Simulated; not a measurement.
# Cr2P2, PBE: a self-consistent calculation at fixed positions

Program: an electronic-structure code (development build), plane waves with its own PAW datasets. The cell is a known structure type with other elements put in, at an estimated volume. It was generated, and needn't be a real material.

## Input

Lengths are in Å, energies in eV and positions fractional. Keys for the starting density, mixing and convergence are left out.

```yaml
crystal:
  lattice:
    - [0.0, 4.955898, 4.955898]
    - [2.477949, 0.0, 2.477949]
    - [2.477949, 2.477949, 0.0]
  atoms:
    - { symbol: Cr, position: [0.0, 0.0, 0.0], spin: 1.88, spin_axis: [0.0, 0.0, 1.0] }
    - { symbol: P, position: [0.25, 0.5, 0.5] }
    - { symbol: Cr, position: [0.5, 0.0, 0.0], spin: 1.88, spin_axis: [0.52447, 0.0, 0.85143] }
    - { symbol: P, position: [0.75, 0.5, 0.5] }
kpoints:
  mp_grid: { grid: [3, 6, 6], shift: [0.0, 0.0, 0.0] }
magnetization:
  noncollinear: true
  spin_orbit: false
scf:
  occupations: { method: cold, width: 0.1545 }
hamiltonian:
  pseudopotentials: { kind: paw }
  xc: pbe
basis:
  ecutwfc: 420
```

## Result

The moments were held by a constraint that the input above leaves out: spin_locking {"lock_directions": true}.

- Free energy: -8267.5507 eV per cell, -2066.8877 eV per atom (its zero depends on the PAW datasets)
- Energy extrapolated to zero smearing: -8267.5481 eV per cell
- Valence electrons: 38
- k-points at the start of the run: 108 (the crystal's symmetry wasn't imposed)
- Spin: spinor wavefunctions
- Total spin moment of the cell: about (1.5, 0.0, 5.3) μB

Electrons near each atom are the smooth valence density's integral over a sphere (radii in Å: Cr 1.40, P 1.39). The spheres may overlap, only waves up to 11 Å⁻¹ are summed, and the values aren't ionic charges. The spin moments are the program's own, under a smooth weight round each atom that overlaps its neighbours', so an atom can show some of a neighbour's spin and they needn't add up to the total.

| Atom | Electrons | Spin moment (x, y, z), μB |
|---|---|---|
| Cr 1 | 13.38 | 0.00, 0.00, 2.60 |
| P 2 | 4.74 | 0.00, 0.00, -0.01 |
| Cr 3 | 13.38 | 1.37, 0.00, 2.21 |
| P 4 | 4.74 | 0.00, 0.00, -0.01 |

Long-wave Fourier components of the smooth valence density, as the integral over the cell of the density times exp(-iG·r), in electrons:

| h k l | d, Å | Re | Im |
|---|---|---|---|
| 0 0 1 | 2.861 | 14.9 | 0.00 |
| 0 1 0 | 2.861 | 14.9 | 0.00 |
| 2 0 0 | 2.861 | 14.9 | 0.00 |
| 2 1 1 | 2.861 | 14.9 | 0.00 |
| 0 1 1 | 2.478 | 18.3 | 0.00 |
| 2 0 1 | 2.478 | 18.3 | 0.00 |
| 2 1 0 | 2.478 | 18.3 | 0.00 |
| 2 2 1 | 1.752 | 11.4 | 0.00 |
| 4 1 1 | 1.752 | 11.4 | 0.00 |
| 0 1 -1 | 1.752 | 11.4 | 0.00 |
| 2 0 -1 | 1.752 | 11.4 | 0.00 |
| 2 1 2 | 1.752 | 11.4 | 0.00 |
| 2 -1 0 | 1.752 | 11.4 | 0.00 |
| 0 1 2 | 1.494 | 9.39 | 0.00 |
